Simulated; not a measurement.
# Te6Sc2, r2SCAN: a self-consistent calculation at fixed positions

Program: an electronic-structure code (development build), plane waves with its own PAW datasets. The cell is a known structure type with other elements put in, then strained and with its atoms displaced. It was generated, and needn't be a real material.

## Input

Lengths are in Å, energies in eV and positions fractional. Keys for the starting density, mixing and convergence are left out.

```yaml
crystal:
  lattice:
    - [6.038398, 0.008177, -0.010461]
    - [0.005447, 4.025123, -0.003286]
    - [-1.445697, -0.01031, 10.218489]
  atoms:
    - { symbol: Te, position: [0.725062, 0.250064, 0.542465] }
    - { symbol: Te, position: [0.251933, 0.733486, 0.452057] }
    - { symbol: Te, position: [0.420262, 0.18332, 0.143782] }
    - { symbol: Te, position: [0.588326, 0.760242, 0.82541] }
    - { symbol: Te, position: [0.887393, 0.248559, 0.16238] }
    - { symbol: Te, position: [0.060839, 0.778404, 0.838527] }
    - { symbol: Sc, position: [0.272738, 0.2771, 0.684959] }
    - { symbol: Sc, position: [0.724202, 0.761262, 0.339117] }
kpoints:
  mp_grid: { grid: [3, 5, 2], shift: [0.0, 0.0, 0.5] }
magnetization:
  spin_polarized: false
scf:
  occupations: { method: fermi_dirac, width: 0.0137 }
  lower_state_search: "off"
hamiltonian:
  pseudopotentials: { kind: paw }
  xc: r2scan
basis:
  ecutwfc: 500
```

## Result

- Free energy: -46255.8223 eV per cell, -5781.9778 eV per atom (its zero depends on the PAW datasets)
- Energy extrapolated to zero smearing: -46255.8214 eV per cell
- Valence electrons: 118
- k-points at the start of the run: 15
- Spin: not polarised

Electrons near each atom are the smooth valence density's integral over a sphere (radii in Å: Te 1.40, Sc 1.40). The spheres may overlap, only waves up to 11 Å⁻¹ are summed, and the values aren't ionic charges.

| Atom | Electrons |
|---|---|
| Te 1 | 14.11 |
| Te 2 | 14.05 |
| Te 3 | 14.01 |
| Te 4 | 14.07 |
| Te 5 | 14.07 |
| Te 6 | 14.08 |
| Sc 7 | 9.36 |
| Sc 8 | 9.39 |

Long-wave Fourier components of the smooth valence density, as its integral over the cell times exp(-iG·r), in electrons:

| h k l | d, Å | Re | Im |
|---|---|---|---|
| 0 0 1 | 10.216 | -6.45 | 1.75 |
| 1 0 0 | 5.977 | -5.65 | 4.26 |
| 1 0 -1 | 5.511 | -5.61 | -0.51 |
| 0 0 2 | 5.108 | -9.91 | 0.24 |
| 1 0 1 | 4.867 | 10.7 | 0.48 |
| 1 0 -2 | 4.188 | -1.31 | -5.85 |
| 0 1 0 | 4.025 | 5.63 | 0.84 |
| 0 1 -1 | 3.747 | 22.9 | 0.50 |
| 0 1 1 | 3.743 | -11.9 | -4.70 |
| 1 0 2 | 3.637 | -0.66 | 2.53 |
| 0 0 3 | 3.405 | -40.3 | -9.45 |
| 1 1 0 | 3.342 | 5.30 | 2.88 |
| 1 -1 0 | 3.335 | -10.0 | -1.98 |
| 1 1 -1 | 3.255 | -10.3 | -1.82 |

This state isn't known to be the ground state.
